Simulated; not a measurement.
# YbAg4, PBE: a self-consistent calculation at fixed positions

Program: an electronic-structure code (development build), plane waves with its own PAW datasets. The cell is a known structure type with other elements put in, then strained and with its atoms displaced. It was generated, and needn't be a real material.

## Input

Lengths are in Å, energies in eV and positions fractional. Keys for the starting density, mixing and convergence are left out.

```yaml
crystal:
  lattice:
    - [0.160891, -0.104071, 4.231562]
    - [3.444741, -3.271951, 2.328495]
    - [3.344297, 3.332398, -2.070165]
  atoms:
    - { symbol: Yb, position: [0.934091, 0.001766, 0.95846] }
    - { symbol: Ag, position: [0.47548, 0.802956, 0.638267] }
    - { symbol: Ag, position: [0.207653, 0.396994, 0.851291] }
    - { symbol: Ag, position: [0.572766, 0.147652, 0.397544] }
    - { symbol: Ag, position: [0.783232, 0.597016, 0.125528] }
kpoints:
  mp_grid: { grid: [5, 4, 4], shift: [0.0, 0.5, 0.5] }
magnetization:
  spin_polarized: false
scf:
  occupations: { method: fermi_dirac }
  lower_state_search: "off"
hamiltonian:
  pseudopotentials: { kind: paw }
  xc: pbe
basis:
  ecutwfc: 420
```

## Result

- Free energy: -44155.8103 eV per cell, -8831.1621 eV per atom (its zero depends on the PAW datasets)
- Energy extrapolated to zero smearing: -44155.7319 eV per cell
- Valence electrons: 100
- k-points at the start of the run: 40
- Spin: not polarised

Electrons near each atom are the smooth valence density's integral over a sphere (radii in Å: Yb 1.40, Ag 1.40). The spheres may overlap, only waves up to 11 Å⁻¹ are summed, and the values aren't ionic charges.

| Atom | Electrons |
|---|---|
| Yb 1 | 22.33 |
| Ag 2 | 18.31 |
| Ag 3 | 18.32 |
| Ag 4 | 18.16 |
| Ag 5 | 18.31 |

Long-wave Fourier components of the smooth valence density, as its integral over the cell times exp(-iG·r), in electrons:

| h k l | d, Å | Re | Im |
|---|---|---|---|
| 0 0 1 | 4.737 | 17.1 | 9.32 |
| 0 1 0 | 4.639 | 9.05 | 1.59 |
| 1 1 0 | 3.711 | -10.3 | 6.16 |
| 1 1 -1 | 3.623 | 2.51 | 0.79 |
| 1 0 -1 | 3.463 | 14.9 | 2.90 |
| 1 0 0 | 3.457 | -3.40 | 11.3 |
| 0 1 1 | 3.387 | -11.1 | 3.09 |
| 0 1 -1 | 3.247 | -2.54 | -1.34 |
| 1 2 0 | 2.544 | 52.3 | 9.77 |
| 1 1 1 | 2.514 | 7.66 | 4.50 |
| 1 2 -1 | 2.485 | 6.53 | -3.93 |
| 1 1 -2 | 2.434 | 49.8 | 1.37 |
| 1 0 -2 | 2.410 | -1.34 | 1.29 |
| 1 0 1 | 2.404 | 47.3 | 5.79 |

This state isn't known to be the ground state.
